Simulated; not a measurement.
# Zr2, HSE06: a self-consistent calculation at fixed positions

Program: an electronic-structure code (development build), plane waves with its own PAW datasets. The cell is a known structure type with other elements put in, then strained and with its atoms displaced. It was generated, and needn't be a real material.

## Input

Lengths are in Å, energies in eV and positions fractional. Keys for the starting density, mixing and convergence are left out.

```yaml
crystal:
  lattice:
    - [1.563205, 2.709451, -0.005461]
    - [-1.560348, 2.707801, -0.002853]
    - [-0.004135, -0.007609, 4.951287]
  atoms:
    - { symbol: Zr, position: [0.250148, 0.375741, 0.272833] }
    - { symbol: Zr, position: [0.57392, 0.655796, 0.734001] }
kpoints:
  mp_grid: { grid: [4, 4, 2], shift: [0, 0, 0] }
magnetization:
  spin_polarized: false
scf:
  occupations: { method: fermi_dirac }
hamiltonian:
  pseudopotentials: { kind: paw }
  xc: hse06
basis:
  ecutwfc: 420
```

## Result

The hybrid ran on the mesh above. Its free energy and density were then corrected to a 7×7×4 mesh, by adding the change that a PBE run showed between the two meshes.

- Free energy: -8371.7276 eV per cell, -4185.8638 eV per atom (its zero depends on the PAW datasets)
- Valence electrons: 24
- k-points at the start of the run: 20
- Spin: not polarised

Electrons near each atom are the smooth valence density's integral over a sphere (radii in Å: Zr 1.40). The spheres may overlap, only waves up to 11 Å⁻¹ are summed, and the values aren't ionic charges.

| Atom | Electrons |
|---|---|
| Zr 1 | 10.20 |
| Zr 2 | 10.20 |

Long-wave Fourier components of the smooth valence density, as its integral over the cell times exp(-iG·r), in electrons:

| h k l | d, Å | Re | Im |
|---|---|---|---|
| 0 0 1 | 4.951 | -2.23 | 0.05 |
| 1 1 0 | 2.709 | -3.03 | -1.48 |
| 1 0 0 | 2.707 | -4.64 | -2.86 |
| 0 1 0 | 2.705 | -6.55 | 0.65 |
| 0 0 2 | 2.476 | -8.81 | 0.38 |
| 1 1 -1 | 2.379 | -6.78 | -3.49 |
| 1 0 -1 | 2.378 | 6.47 | 4.19 |
| 0 1 -1 | 2.374 | 7.09 | -0.55 |
| 0 1 1 | 2.374 | -5.72 | 0.69 |
| 1 1 1 | 2.373 | 7.52 | 3.47 |
| 1 0 1 | 2.372 | -5.64 | -3.32 |
| 1 1 -2 | 1.830 | 2.50 | 1.35 |
| 1 0 -2 | 1.830 | 1.47 | 0.99 |
| 0 1 -2 | 1.826 | 2.42 | -0.14 |

This state isn't known to be the ground state.
